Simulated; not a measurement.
# Pd4Ge2Ca4, PBE: a self-consistent calculation at fixed positions

Program: an electronic-structure code (development build), plane waves with its own PAW datasets. The cell is a known structure type with other elements put in, then strained and with its atoms displaced. It was generated, and needn't be a real material.

## Input

Lengths are in Å, energies in eV and positions fractional. Keys for the starting density, mixing and convergence are left out.

```yaml
crystal:
  lattice:
    - [4.760743, 2.843589, 0.028995]
    - [4.867154, -3.025236, 0.174709]
    - [1.498784, 0.168466, -7.929274]
  atoms:
    - { symbol: Pd, position: [0.278938, 0.011148, 0.997712] }
    - { symbol: Pd, position: [0.016372, 0.746951, 0.48508] }
    - { symbol: Pd, position: [0.748506, 0.993222, 0.995351] }
    - { symbol: Pd, position: [0.050346, 0.222499, 0.491027] }
    - { symbol: Ge, position: [0.107259, 0.880991, 0.760735] }
    - { symbol: Ge, position: [0.890186, 0.11543, 0.254592] }
    - { symbol: Ca, position: [0.489985, 0.219874, 0.6294] }
    - { symbol: Ca, position: [0.736034, 0.535581, 0.822583] }
    - { symbol: Ca, position: [0.490583, 0.765358, 0.340456] }
    - { symbol: Ca, position: [0.189636, 0.465342, 0.185316] }
kpoints:
  mp_grid: { grid: [4, 4, 3], shift: [0.5, 0.5, 0.5] }
magnetization:
  spin_polarized: false
scf:
  occupations: { method: fermi_dirac }
  lower_state_search: "off"
hamiltonian:
  pseudopotentials: { kind: paw }
  xc: pbe
basis:
  ecutwfc: 420
```

## Result

- Free energy: -43755.5201 eV per cell, -4375.5520 eV per atom (its zero depends on the PAW datasets)
- Energy extrapolated to zero smearing: -43755.4385 eV per cell
- Valence electrons: 140
- k-points at the start of the run: 24
- Spin: not polarised

Electrons near each atom are the smooth valence density's integral over a sphere (radii in Å: Pd 1.40, Ge 1.40, Ca 1.40). The spheres may overlap, only waves up to 11 Å⁻¹ are summed, and the values aren't ionic charges.

| Atom | Electrons |
|---|---|
| Pd 1 | 17.34 |
| Pd 2 | 17.38 |
| Pd 3 | 17.35 |
| Pd 4 | 17.39 |
| Ge 5 | 12.98 |
| Ge 6 | 13.01 |
| Ca 7 | 8.44 |
| Ca 8 | 8.39 |
| Ca 9 | 8.50 |
| Ca 10 | 8.50 |

Long-wave Fourier components of the smooth valence density, as its integral over the cell times exp(-iG·r), in electrons:

| h k l | d, Å | Re | Im |
|---|---|---|---|
| 0 0 1 | 7.952 | -2.88 | -3.07 |
| 0 1 0 | 5.090 | 38.0 | 0.15 |
| 1 0 0 | 4.889 | 32.1 | -6.39 |
| 1 1 0 | 4.745 | 10.6 | -0.44 |
| 1 0 1 | 4.421 | -20.0 | 2.38 |
| 1 1 1 | 4.410 | -3.92 | 0.40 |
| 0 1 1 | 4.381 | 13.5 | 2.17 |
| 0 1 -1 | 4.199 | 26.3 | 0.37 |
| 0 0 2 | 3.976 | 21.2 | 7.41 |
| 1 0 -1 | 3.948 | -21.8 | 10.4 |
| 1 1 -1 | 3.806 | -3.26 | -2.68 |
| 1 1 2 | 3.333 | -3.52 | 7.34 |
| 1 0 2 | 3.295 | -0.57 | -1.17 |
| 0 1 2 | 3.207 | 4.03 | -0.75 |

This state isn't known to be the ground state.
